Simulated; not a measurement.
# Sn4Pd4, PBE with spin-orbit coupling: a self-consistent calculation at fixed positions

Program: an electronic-structure code (development build), plane waves with its own PAW datasets. The cell matches entry 1538805 of the Crystallography Open Database, at 1.009 times its volume per atom.

## Input

Lengths are in Å, energies in eV and positions fractional. Keys for the starting density, mixing and convergence are left out.

```yaml
crystal:
  lattice:
    - [6.32903746, 0.0, 0.0]
    - [0.0, 3.87164573, 0.0]
    - [0.0, 0.0, 6.13846422]
  atoms:
    - { symbol: Sn, position: [0.59, 0.25, 0.182] }
    - { symbol: Sn, position: [0.91, 0.25, 0.682] }
    - { symbol: Sn, position: [0.09, 0.75, 0.318] }
    - { symbol: Sn, position: [0.41, 0.75, 0.818] }
    - { symbol: Pd, position: [0.182, 0.25, 0.007], spin: 1, spin_axis: [0.0, 0.0, 1.0] }
    - { symbol: Pd, position: [0.318, 0.25, 0.507], spin: 1, spin_axis: [0.0, 0.0, 1.0] }
    - { symbol: Pd, position: [0.682, 0.75, 0.493], spin: 1, spin_axis: [0.0, 0.0, 1.0] }
    - { symbol: Pd, position: [0.818, 0.75, 0.993], spin: 1, spin_axis: [0.0, 0.0, 1.0] }
kpoints:
  mp_grid: { grid: [3, 5, 3], shift: [0.0, 0.5, 0.5] }
magnetization:
  noncollinear: true
  spin_orbit: true
scf:
  occupations: { method: fermi_dirac }
hamiltonian:
  pseudopotentials: { kind: paw_fr }
  xc: pbe
basis:
  ecutwfc: 420
```

## Result

- Free energy: -52009.1263 eV per cell, -6501.1408 eV per atom (its zero depends on the PAW datasets)
- Energy extrapolated to zero smearing: -52009.1033 eV per cell
- Valence electrons: 128
- k-points at the start of the run: 12
- Spin: spinor wavefunctions, with every site's spin moment under 0.01 μB

Electrons near each atom are the smooth valence density's integral over a sphere (radii in Å: Sn 1.40, Pd 1.40). The spheres may overlap, only waves up to 11 Å⁻¹ are summed, and the values aren't ionic charges.

| Atom | Electrons |
|---|---|
| Sn 1 | 12.37 |
| Sn 2 | 12.37 |
| Sn 3 | 12.37 |
| Sn 4 | 12.37 |
| Pd 5 | 17.44 |
| Pd 6 | 17.44 |
| Pd 7 | 17.44 |
| Pd 8 | 17.44 |

Long-wave Fourier components of the smooth valence density, as its integral over the cell times exp(-iG·r), in electrons:

| h k l | d, Å | Re | Im |
|---|---|---|---|
| 1 0 1 | 4.406 | 9.39 | 0.00 |
| 1 0 -1 | 4.406 | 9.39 | 0.00 |
| 1 1 0 | 3.303 | -26.7 | 0.00 |
| 1 -1 0 | 3.303 | 26.7 | 0.00 |
| 2 0 0 | 3.164 | -17.5 | 0.00 |
| 0 0 2 | 3.069 | 25.5 | 0.00 |
| 1 1 1 | 2.909 | 23.5 | 0.00 |
| 1 1 -1 | 2.909 | -23.5 | 0.00 |
| 1 -1 1 | 2.909 | -23.5 | 0.00 |
| 1 -1 -1 | 2.909 | 23.5 | 0.00 |
| 2 0 1 | 2.813 | -26.7 | 0.00 |
| 2 0 -1 | 2.813 | 26.7 | 0.00 |
| 1 0 2 | 2.762 | 8.80 | 0.00 |
| 1 0 -2 | 2.762 | -8.80 | 0.00 |

This state isn't known to be the ground state.
